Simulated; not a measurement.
# Si2N2, HSE06: a self-consistent calculation at fixed positions

Program: an electronic-structure code (development build), plane waves with its own PAW datasets. The cell is a known structure type with other elements put in, at an estimated volume. It was generated, and needn't be a real material.

## Input

Lengths are in Å, energies in eV and positions fractional. Keys for the starting density, mixing and convergence are left out.

```yaml
crystal:
  lattice:
    - [3.094346, 0.0, 0.0]
    - [-1.547173, 2.679784, 0.0]
    - [0.0, 0.0, 4.986162]
  atoms:
    - { symbol: Si, position: [0.33333, 0.66667, 0.0] }
    - { symbol: Si, position: [0.66666, 0.33333, 0.5] }
    - { symbol: "N", position: [0.33333, 0.66667, 0.385] }
    - { symbol: "N", position: [0.66666, 0.33333, 0.885] }
kpoints:
  mp_grid: { grid: [4, 4, 2], shift: [0, 0, 0] }
magnetization:
  spin_polarized: false
scf:
  occupations: { method: fermi_dirac, width: 0.0756 }
hamiltonian:
  pseudopotentials: { kind: paw }
  xc: hse06
basis:
  ecutwfc: 420
```

## Result

The hybrid ran on the mesh above. Its free energy and density were then corrected to a 7×7×4 mesh, by adding the change that a PBE run showed between the two meshes.

- Free energy: -2039.0020 eV per cell, -509.7505 eV per atom (its zero depends on the PAW datasets)
- Valence electrons: 18
- k-points at the start of the run: 8
- Spin: not polarised

Electrons near each atom are the smooth valence density's integral over a sphere (radii in Å: Si 1.40, N 1.02). The spheres may overlap, only waves up to 11 Å⁻¹ are summed, and the values aren't ionic charges.

| Atom | Electrons |
|---|---|
| Si 1 | 4.44 |
| Si 2 | 4.44 |
| N 3 | 5.15 |
| N 4 | 5.15 |

Long-wave Fourier components of the smooth valence density, as its integral over the cell times exp(-iG·r), in electrons:

| h k l | d, Å | Re | Im |
|---|---|---|---|
| 0 1 0 | 2.680 | -3.68 | 0.00 |
| 1 0 0 | 2.680 | -3.68 | 0.00 |
| 1 -1 0 | 2.680 | -3.68 | 0.00 |
| 0 0 2 | 2.493 | 1.69 | 5.60 |
| 0 1 1 | 2.361 | 3.09 | -2.89 |
| 0 1 -1 | 2.361 | -3.09 | -2.89 |
| 1 0 1 | 2.361 | -3.09 | 2.89 |
| 1 0 -1 | 2.361 | 3.09 | 2.89 |
| 1 -1 1 | 2.361 | 3.09 | -2.89 |
| 1 -1 -1 | 2.361 | -3.09 | -2.89 |
| 0 1 2 | 1.825 | -0.17 | -1.78 |
| 0 1 -2 | 1.825 | -0.17 | 1.78 |
| 1 0 2 | 1.825 | -0.17 | -1.78 |
| 1 0 -2 | 1.825 | -0.17 | 1.78 |

This state isn't known to be the ground state.
